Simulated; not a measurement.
# Au2Ni2Ca2, HSE06: a self-consistent calculation at fixed positions

Program: an electronic-structure code (development build), plane waves with its own PAW datasets. The cell is a known structure type with other elements put in, at an estimated volume. It was generated, and needn't be a real material.

## Input

Lengths are in Å, energies in eV and positions fractional. Keys for the starting density, mixing and convergence are left out.

```yaml
crystal:
  lattice:
    - [-2.107823, 3.323077, 3.639337]
    - [4.215645, 0.0, 0.0]
    - [2.107823, 3.323077, -3.639337]
  atoms:
    - { symbol: Au, position: [0.89909, 0.68259, 0.53391], spin: 0.0 }
    - { symbol: Au, position: [0.46609, 0.68259, 0.10091], spin: 0.0 }
    - { symbol: Ni, position: [0.3206, 0.013, 0.2946], spin: 2.0 }
    - { symbol: Ni, position: [0.7054, 0.013, 0.6794], spin: 2.0 }
    - { symbol: Ca, position: [0.3058, 0.3058, 0.6942], spin: 0.0 }
    - { symbol: Ca, position: [0.8876, 0.3876, 0.1124], spin: 0.0 }
kpoints:
  mp_grid: { grid: [4, 5, 4], shift: [0, 0, 0] }
magnetization:
  spin_polarized: true
scf:
  occupations: { method: methfessel_paxton, width: 0.0984 }
hamiltonian:
  pseudopotentials: { kind: paw }
  xc: hse06
basis:
  ecutwfc: 420
```

## Result

- Free energy: -41616.4186 eV per cell, -6936.0698 eV per atom (its zero depends on the PAW datasets)
- Energy extrapolated to zero smearing: -41616.4191 eV per cell
- Valence electrons: 94
- k-points at the start of the run: 27
- Spin: collinear
- Total spin moment of the cell: about 1.5 μB

Electrons near each atom are the smooth valence density's integral over a sphere (radii in Å: Au 1.40, Ni 1.38, Ca 1.40). The spheres may overlap, only waves up to 11 Å⁻¹ are summed, and the values aren't ionic charges. The spin moments are the program's own, from other spheres that don't overlap.

| Atom | Electrons | Spin moment, μB |
|---|---|---|
| Au 1 | 18.18 | 0.03 |
| Au 2 | 18.18 | 0.03 |
| Ni 3 | 17.83 | 0.86 |
| Ni 4 | 17.83 | 0.86 |
| Ca 5 | 8.62 | -0.03 |
| Ca 6 | 8.64 | -0.03 |

Long-wave Fourier components of the smooth valence density, as its integral over the cell times exp(-iG·r), in electrons:

| h k l | d, Å | Re | Im |
|---|---|---|---|
| 0 0 1 | 4.908 | -10.8 | -4.66 |
| 1 0 0 | 4.908 | -10.8 | 4.66 |
| 1 -1 -1 | 3.648 | 11.1 | 12.1 |
| 0 1 0 | 3.648 | 11.1 | 12.0 |
| 1 0 -1 | 3.639 | 7.26 | -14.5 |
| 0 1 1 | 3.560 | -4.82 | 0.00 |
| 1 -1 0 | 3.560 | -4.82 | 0.00 |
| 1 0 1 | 3.323 | -32.5 | 0.00 |
| 0 1 -1 | 2.545 | -15.8 | -3.29 |
| 1 1 0 | 2.545 | -15.8 | -3.29 |
| 1 -1 -2 | 2.545 | -15.9 | -3.26 |
| 2 -1 -1 | 2.545 | -15.9 | -3.26 |
| 0 1 2 | 2.457 | -16.2 | 21.7 |
| 1 1 1 | 2.457 | -16.2 | -21.7 |

This state isn't known to be the ground state.
